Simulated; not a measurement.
# F6NiCr, LDA: a self-consistent calculation at fixed positions

Program: an electronic-structure code (development build), plane waves with its own PAW datasets. The cell is a known structure type with other elements put in, at an estimated volume. It was generated, and needn't be a real material.

## Input

Lengths are in Å, energies in eV and positions fractional. Keys for the starting density, mixing and convergence are left out.

```yaml
crystal:
  lattice:
    - [0.0, 3.92827819, 3.92827819]
    - [3.92827819, 0.0, 3.92827819]
    - [3.92827819, 3.92827819, 0.0]
  atoms:
    - { symbol: F, position: [0.24575, 0.75425, 0.24575] }
    - { symbol: F, position: [0.24575, 0.75425, 0.75425] }
    - { symbol: F, position: [0.75425, 0.24575, 0.75425] }
    - { symbol: F, position: [0.75425, 0.24575, 0.24575] }
    - { symbol: F, position: [0.24575, 0.24575, 0.75425] }
    - { symbol: F, position: [0.75425, 0.75425, 0.24575] }
    - { symbol: Ni, position: [0.0, 0.0, 0.0], spin: 2, spin_axis: [0.53452, 0.80178, 0.26726] }
    - { symbol: Cr, position: [0.5, 0.5, 0.5], spin: 3, spin_axis: [-0.8165, -0.40825, 0.40825] }
kpoints:
  mp_grid: { grid: [4, 4, 4], shift: [0.0, 0.0, 0.0] }
magnetization:
  noncollinear: true
  spin_orbit: false
scf:
  occupations: { method: fermi_dirac }
hamiltonian:
  pseudopotentials: { kind: paw }
  xc: lda
basis:
  ecutwfc: 420
```

## Result

- Free energy: -13857.2470 eV per cell, -1732.1559 eV per atom (its zero depends on the PAW datasets)
- Energy extrapolated to zero smearing: -13857.1221 eV per cell
- Valence electrons: 74
- k-points at the start of the run: 8
- Spin: spinor wavefunctions
- Total spin moment of the cell: about (-3.3, -3.3, 0.0) μB

Electrons near each atom are the smooth valence density's integral over a sphere (radii in Å: F 0.96, Ni 1.38, Cr 1.40). The spheres may overlap, only waves up to 11 Å⁻¹ are summed, and the values aren't ionic charges. The spin moments are the program's own, under a smooth weight round each atom that overlaps its neighbours', so an atom can show some of a neighbour's spin and they needn't add up to the total.

| Atom | Electrons | Spin moment (x, y, z), μB |
|---|---|---|
| F 1 | 6.65 | -0.17, -0.17, 0.00 |
| F 2 | 6.65 | -0.17, -0.17, 0.00 |
| F 3 | 6.65 | -0.17, -0.17, 0.00 |
| F 4 | 6.65 | -0.17, -0.17, 0.00 |
| F 5 | 6.65 | -0.17, -0.17, 0.00 |
| F 6 | 6.65 | -0.17, -0.17, 0.00 |
| Ni 7 | 17.99 | -1.20, -1.21, 0.00 |
| Cr 8 | 13.41 | -1.62, -1.63, -0.01 |

Long-wave Fourier components of the smooth valence density, as the integral over the cell of the density times exp(-iG·r), in electrons:

| h k l | d, Å | Re | Im |
|---|---|---|---|
| 0 1 0 | 4.536 | 5.25 | 0.00 |
| 1 0 0 | 4.536 | 5.25 | 0.00 |
| 0 0 1 | 4.536 | 5.25 | 0.00 |
| 1 1 1 | 4.536 | 5.25 | 0.00 |
| 1 1 0 | 3.928 | 37.2 | 0.00 |
| 0 1 1 | 3.928 | 37.2 | 0.00 |
| 1 0 1 | 3.928 | 37.2 | 0.00 |
| 1 -1 0 | 2.778 | 11.1 | 0.00 |
| 0 1 -1 | 2.778 | 11.1 | 0.00 |
| 1 0 -1 | 2.778 | 11.1 | 0.00 |
| 1 2 1 | 2.778 | 11.1 | 0.00 |
| 2 1 1 | 2.778 | 11.1 | 0.00 |
| 1 1 2 | 2.778 | 11.1 | 0.00 |
| 0 2 1 | 2.369 | 3.80 | 0.00 |

This state isn't known to be the ground state.
